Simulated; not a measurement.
# Mg, BLYP: a self-consistent calculation at fixed positions

Program: an electronic-structure code (development build), plane waves with its own PAW datasets. The system is an isolated atom, molecule or cluster in a periodic box.

## Input

Lengths are in Å, energies in eV and positions fractional. Keys for the starting density, mixing and convergence are left out.

```yaml
crystal:
  lattice:
    - [11.352843, 0.0, 0.0]
    - [0.0, 10.527688, 0.0]
    - [0.0, 0.0, 8.708036]
  atoms:
    - { symbol: Mg, position: [0.835368, 0.020871, 0.940444] }
kpoints:
  mp_grid: { grid: [1, 1, 1], shift: [0.0, 0.0, 0.0] }
magnetization:
  spin_polarized: false
scf:
  occupations: { method: fermi_dirac, width: 0.0885 }
  lower_state_search: "off"
hamiltonian:
  pseudopotentials: { kind: paw }
  xc: blyp
basis:
  ecutwfc: 420
```

## Result

- Free energy: -1926.0648 eV per cell, -1926.0648 eV per atom (its zero depends on the PAW datasets)
- Energy extrapolated to zero smearing: -1926.0648 eV per cell
- Valence electrons: 10
- k-points at the start of the run: 1
- Spin: not polarised

Electrons near each atom are the smooth valence density's integral over a sphere (radii in Å: Mg 1.40). The spheres may overlap, only waves up to 11 Å⁻¹ are summed, and the values aren't ionic charges.

| Atom | Electrons |
|---|---|
| Mg 1 | 8.72 |

Long-wave Fourier components of the smooth valence density, as its integral over the cell times exp(-iG·r), in electrons:

| h k l | d, Å | Re | Im |
|---|---|---|---|
| 1 0 0 | 11.353 | 4.91 | 8.26 |
| 0 1 0 | 10.528 | 9.48 | -1.25 |
| 0 0 1 | 8.708 | 8.72 | 3.43 |
| 1 1 0 | 7.719 | 5.71 | 7.25 |
| 1 -1 0 | 7.719 | 3.64 | 8.48 |
| 1 0 1 | 6.910 | 1.46 | 8.95 |
| 1 0 -1 | 6.910 | 7.16 | 5.56 |
| 0 1 1 | 6.710 | 8.76 | 2.17 |
| 0 1 -1 | 6.710 | 7.89 | -4.37 |
| 1 1 1 | 5.777 | 2.53 | 8.39 |
| 1 1 -1 | 5.777 | 7.56 | 4.42 |
| 1 -1 1 | 5.777 | 0.27 | 8.76 |
| 1 -1 -1 | 5.777 | 6.16 | 6.23 |
| 2 0 0 | 5.676 | -4.17 | 7.67 |

This state isn't known to be the ground state.
